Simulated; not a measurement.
# Mg4Zn8, r2SCAN: a self-consistent calculation at fixed positions

Program: an electronic-structure code (development build), plane waves with its own PAW datasets. The cell is a slab in vacuum. It was generated, and needn't be a real material.

## Input

Lengths are in Å, energies in eV and positions fractional. Keys for the starting density, mixing and convergence are left out.

```yaml
crystal:
  lattice:
    - [4.98994, 0.0, 0.0]
    - [2.518789, -4.390068, 0.0]
    - [0.0, 0.0, 15.549437]
  atoms:
    - { symbol: Mg, position: [0.336169, 0.345438, 0.117555] }
    - { symbol: Mg, position: [0.687069, 0.670733, 0.375112] }
    - { symbol: Mg, position: [0.336982, 0.35526, 0.306279] }
    - { symbol: Mg, position: [0.656222, 0.665705, 0.048201] }
    - { symbol: Zn, position: [0.01303, 0.997336, 0.091024] }
    - { symbol: Zn, position: [0.025165, 0.010647, 0.354924] }
    - { symbol: Zn, position: [0.82775, 0.359535, 0.218252] }
    - { symbol: Zn, position: [0.190289, 0.190328, 0.473558] }
    - { symbol: Zn, position: [0.333599, 0.810424, 0.218998] }
    - { symbol: Zn, position: [0.176172, 0.664193, 0.483081] }
    - { symbol: Zn, position: [0.84307, 0.845922, 0.224429] }
    - { symbol: Zn, position: [0.669712, 0.177139, 0.482334] }
kpoints:
  mp_grid: { grid: [4, 4, 1], shift: [0.5, 0.5, 0.0] }
magnetization:
  spin_polarized: false
scf:
  occupations: { method: gaussian, width: 0.0372 }
  lower_state_search: "off"
hamiltonian:
  pseudopotentials: { kind: paw }
  xc: r2scan
basis:
  ecutwfc: 500
```

## Result

- Free energy: -34309.2545 eV per cell, -2859.1045 eV per atom (its zero depends on the PAW datasets)
- Energy extrapolated to zero smearing: -34309.2534 eV per cell
- Valence electrons: 136
- k-points at the start of the run: 8
- Spin: not polarised

Electrons near each atom are the smooth valence density's integral over a sphere (radii in Å: Mg 1.40, Zn 1.40). The spheres may overlap, only waves up to 11 Å⁻¹ are summed, and the values aren't ionic charges.

| Atom | Electrons |
|---|---|
| Mg 1 | 8.88 |
| Mg 2 | 8.96 |
| Mg 3 | 9.04 |
| Mg 4 | 8.78 |
| Zn 5 | 11.35 |
| Zn 6 | 11.64 |
| Zn 7 | 11.63 |
| Zn 8 | 11.46 |
| Zn 9 | 11.69 |
| Zn 10 | 11.36 |
| Zn 11 | 11.66 |
| Zn 12 | 11.38 |

Long-wave Fourier components of the smooth valence density, as its integral over the cell times exp(-iG·r), in electrons:

| h k l | d, Å | Re | Im |
|---|---|---|---|
| 0 0 1 | 15.549 | -19.6 | -80.7 |
| 0 0 2 | 7.775 | 4.35 | -2.30 |
| 0 0 3 | 5.183 | -23.7 | -15.1 |
| 0 1 0 | 4.390 | 8.21 | 0.58 |
| 1 1 0 | 4.348 | 14.7 | 0.54 |
| 1 0 0 | 4.328 | 12.1 | -3.08 |
| 0 1 1 | 4.225 | 1.21 | 5.48 |
| 0 1 -1 | 4.225 | -7.11 | 15.2 |
| 1 1 1 | 4.188 | -4.63 | -19.6 |
| 1 1 -1 | 4.188 | 2.38 | -0.93 |
| 1 0 1 | 4.170 | -2.42 | 0.88 |
| 1 0 -1 | 4.170 | -4.93 | 17.4 |
| 0 0 4 | 3.887 | 19.5 | 4.80 |
| 0 1 2 | 3.823 | 2.86 | -7.03 |

This state isn't known to be the ground state.
